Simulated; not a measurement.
# Cs2Pb2F5, r2SCAN: a self-consistent calculation at fixed positions

Program: an electronic-structure code (development build), plane waves with its own PAW datasets. The cell is a crystal's, with a point defect. It was generated, and needn't be a real material.

## Input

Lengths are in Å, energies in eV and positions fractional. Keys for the starting density, mixing and convergence are left out.

```yaml
crystal:
  lattice:
    - [3.488988, 2.000785, 5.516621]
    - [-3.515074, 2.015223, 5.527934]
    - [-0.000539, -4.004763, 5.518136]
  atoms:
    - { symbol: Cs, position: [0.230996, 0.256655, 0.251163] }
    - { symbol: Cs, position: [0.738698, 0.719873, 0.741244] }
    - { symbol: Pb, position: [0.968919, 0.000666, 0.970194] }
    - { symbol: Pb, position: [0.471505, 0.498146, 0.483612] }
    - { symbol: F, position: [0.795806, 0.670854, 0.280651] }
    - { symbol: F, position: [0.273343, 0.769123, 0.694744] }
    - { symbol: F, position: [0.679658, 0.285542, 0.814476] }
    - { symbol: F, position: [0.215052, 0.289563, 0.762645] }
    - { symbol: F, position: [0.299613, 0.790619, 0.181332] }
kpoints:
  mp_grid: { grid: [3, 3, 3], shift: [0.5, 0.0, 0.0] }
magnetization:
  spin_polarized: false
scf:
  occupations: { method: fermi_dirac }
  lower_state_search: "off"
hamiltonian:
  pseudopotentials: { kind: paw }
  xc: r2scan
basis:
  ecutwfc: 500
```

## Result

- Free energy: -39269.1370 eV per cell, -4363.2374 eV per atom (its zero depends on the PAW datasets)
- Energy extrapolated to zero smearing: -39269.1022 eV per cell
- Valence electrons: 81
- k-points at the start of the run: 14
- Spin: not polarised

Electrons near each atom are the smooth valence density's integral over a sphere (radii in Å: Cs 1.40, Pb 1.40, F 0.96). The spheres may overlap, only waves up to 11 Å⁻¹ are summed, and the values aren't ionic charges.

| Atom | Electrons |
|---|---|
| Cs 1 | 6.68 |
| Cs 2 | 6.68 |
| Pb 3 | 11.79 |
| Pb 4 | 11.80 |
| F 5 | 6.69 |
| F 6 | 6.68 |
| F 7 | 6.70 |
| F 8 | 6.70 |
| F 9 | 6.68 |

Long-wave Fourier components of the smooth valence density, as its integral over the cell times exp(-iG·r), in electrons:

| h k l | d, Å | Re | Im |
|---|---|---|---|
| 0 1 0 | 5.700 | -5.25 | 5.66 |
| 1 0 0 | 5.672 | -2.26 | -6.77 |
| 0 0 1 | 5.649 | 1.91 | 7.26 |
| 1 1 1 | 5.521 | 0.18 | 7.71 |
| 0 1 1 | 4.886 | 27.4 | -2.30 |
| 1 0 1 | 4.884 | 14.4 | 3.62 |
| 1 1 0 | 4.869 | 14.9 | -2.91 |
| 1 -1 0 | 3.502 | 17.5 | -1.54 |
| 0 1 -1 | 3.485 | 9.05 | -4.74 |
| 1 0 -1 | 3.473 | 16.1 | 3.26 |
| 1 2 1 | 3.425 | 17.2 | 2.30 |
| 2 1 1 | 3.412 | 5.07 | 12.2 |
| 1 1 2 | 3.408 | 17.6 | 6.26 |
| 1 -1 1 | 2.980 | -5.19 | -2.46 |

This state isn't known to be the ground state.
